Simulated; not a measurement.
# Ni4Si2O8, r2SCAN: a self-consistent calculation at fixed positions

Program: an electronic-structure code (development build), plane waves with its own PAW datasets. The cell matches entry 9005821 of the Crystallography Open Database, at 0.999 times its volume per atom.

## Input

Lengths are in Å, energies in eV and positions fractional. Keys for the starting density, mixing and convergence are left out.

```yaml
crystal:
  lattice:
    - [0.0, 4.04398813, 4.04398813]
    - [4.04398813, 0.0, 4.04398813]
    - [4.04398813, 4.04398813, 0.0]
  atoms:
    - { symbol: Ni, position: [0.625, 0.625, 0.625] }
    - { symbol: Ni, position: [0.125, 0.625, 0.625] }
    - { symbol: Ni, position: [0.625, 0.625, 0.125] }
    - { symbol: Ni, position: [0.625, 0.125, 0.625] }
    - { symbol: Si, position: [0.0, 0.0, 0.0] }
    - { symbol: Si, position: [0.25, 0.25, 0.25] }
    - { symbol: O, position: [0.3685, 0.3685, 0.3685] }
    - { symbol: O, position: [0.3555, 0.8815, 0.8815] }
    - { symbol: O, position: [0.3685, 0.3685, 0.8945] }
    - { symbol: O, position: [0.8815, 0.3555, 0.8815] }
    - { symbol: O, position: [0.8945, 0.3685, 0.3685] }
    - { symbol: O, position: [0.8815, 0.8815, 0.8815] }
    - { symbol: O, position: [0.3685, 0.8945, 0.3685] }
    - { symbol: O, position: [0.8815, 0.8815, 0.3555] }
kpoints:
  mp_grid: { grid: [4, 4, 4], shift: [0.0, 0.0, 0.0] }
magnetization:
  spin_polarized: false
scf:
  occupations: { method: fermi_dirac }
  lower_state_search: "off"
hamiltonian:
  pseudopotentials: { kind: paw }
  xc: r2scan
basis:
  ecutwfc: 500
```

## Result

- Free energy: -29208.2363 eV per cell, -2086.3026 eV per atom (its zero depends on the PAW datasets)
- Energy extrapolated to zero smearing: -29207.8922 eV per cell
- Valence electrons: 128
- k-points at the start of the run: 8
- Spin: not polarised

Electrons near each atom are the smooth valence density's integral over a sphere (radii in Å: Ni 1.38, Si 1.40, O 0.95). The spheres may overlap, only waves up to 11 Å⁻¹ are summed, and the values aren't ionic charges.

| Atom | Electrons |
|---|---|
| Ni 1 | 17.63 |
| Ni 2 | 17.63 |
| Ni 3 | 17.63 |
| Ni 4 | 17.63 |
| Si 5 | 6.62 |
| Si 6 | 6.62 |
| O 7 | 5.85 |
| O 8 | 5.85 |
| O 9 | 5.85 |
| O 10 | 5.85 |
| O 11 | 5.85 |
| O 12 | 5.85 |
| O 13 | 5.85 |
| O 14 | 5.85 |

Long-wave Fourier components of the smooth valence density, as its integral over the cell times exp(-iG·r), in electrons:

| h k l | d, Å | Re | Im |
|---|---|---|---|
| 0 0 1 | 4.670 | -18.2 | 18.2 |
| 0 1 0 | 4.670 | -18.2 | 18.2 |
| 1 0 0 | 4.670 | -18.2 | 18.2 |
| 1 1 1 | 4.670 | -18.2 | -18.2 |
| 0 1 -1 | 2.860 | 1.71 | 0.00 |
| 1 0 -1 | 2.860 | 1.71 | 0.00 |
| 1 1 2 | 2.860 | 1.71 | 0.00 |
| 1 -1 0 | 2.860 | 1.71 | 0.00 |
| 1 2 1 | 2.860 | 1.71 | 0.00 |
| 2 1 1 | 2.860 | 1.71 | 0.00 |
| 0 1 2 | 2.439 | 18.0 | 18.0 |
| 0 2 1 | 2.439 | 18.0 | 18.0 |
| 1 0 2 | 2.439 | 18.0 | 18.0 |
| 1 1 -1 | 2.439 | 18.0 | -18.0 |

This state isn't known to be the ground state.
